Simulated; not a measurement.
# HNiGe3, PBE: a self-consistent calculation at fixed positions

Program: an electronic-structure code (development build), plane waves with its own PAW datasets. The cell is a known structure type with other elements put in, then strained and with its atoms displaced. It was generated, and needn't be a real material.

## Input

Lengths are in Å, energies in eV and positions fractional. Keys for the starting density, mixing and convergence are left out.

```yaml
crystal:
  lattice:
    - [-0.004427, 3.84279, -0.023011]
    - [3.811643, -0.004427, -0.066175]
    - [1.979185, 1.945462, -4.572472]
  atoms:
    - { symbol: H, position: [0.003323, 0.988627, 0.999444] }
    - { symbol: Ni, position: [0.634332, 0.670705, 0.680368] }
    - { symbol: Ge, position: [0.448372, 0.43463, 0.117777] }
    - { symbol: Ge, position: [0.755069, 0.265199, 0.47774] }
    - { symbol: Ge, position: [0.267196, 0.775752, 0.479403] }
kpoints:
  mp_grid: { grid: [5, 5, 4], shift: [0.0, 0.5, 0.0] }
magnetization:
  spin_polarized: false
scf:
  occupations: { method: fermi_dirac }
  lower_state_search: "off"
hamiltonian:
  pseudopotentials: { kind: paw }
  xc: pbe
basis:
  ecutwfc: 420
```

## Result

- Free energy: -18735.5383 eV per cell, -3747.1077 eV per atom (its zero depends on the PAW datasets)
- Energy extrapolated to zero smearing: -18735.4985 eV per cell
- Valence electrons: 61
- k-points at the start of the run: 51
- Spin: not polarised

Electrons near each atom are the smooth valence density's integral over a sphere (radii in Å: H 0.66, Ni 1.38, Ge 1.40). The spheres may overlap, only waves up to 11 Å⁻¹ are summed, and the values aren't ionic charges.

| Atom | Electrons |
|---|---|
| H 1 | 0.50 |
| Ni 2 | 19.16 |
| Ge 3 | 13.49 |
| Ge 4 | 13.62 |
| Ge 5 | 13.63 |

Long-wave Fourier components of the smooth valence density, as its integral over the cell times exp(-iG·r), in electrons:

| h k l | d, Å | Re | Im |
|---|---|---|---|
| 0 0 1 | 4.526 | -20.2 | 3.41 |
| 0 1 1 | 3.555 | -18.7 | -8.38 |
| 1 0 1 | 3.552 | -13.7 | -9.21 |
| 1 0 0 | 3.522 | -19.7 | 7.65 |
| 0 1 0 | 3.470 | -15.0 | 8.60 |
| 1 -1 0 | 2.709 | 4.13 | 1.04 |
| 1 1 1 | 2.702 | 4.50 | 2.34 |
| 0 1 2 | 2.405 | 9.07 | 5.18 |
| 1 0 2 | 2.387 | 8.36 | 7.89 |
| 1 0 -1 | 2.360 | 8.49 | -3.99 |
| 1 1 2 | 2.354 | 17.0 | 5.81 |
| 1 -1 -1 | 2.341 | 21.0 | -7.84 |
| 0 1 -1 | 2.327 | 8.51 | -6.64 |
| 1 -1 1 | 2.308 | 14.7 | 6.25 |

This state isn't known to be the ground state.
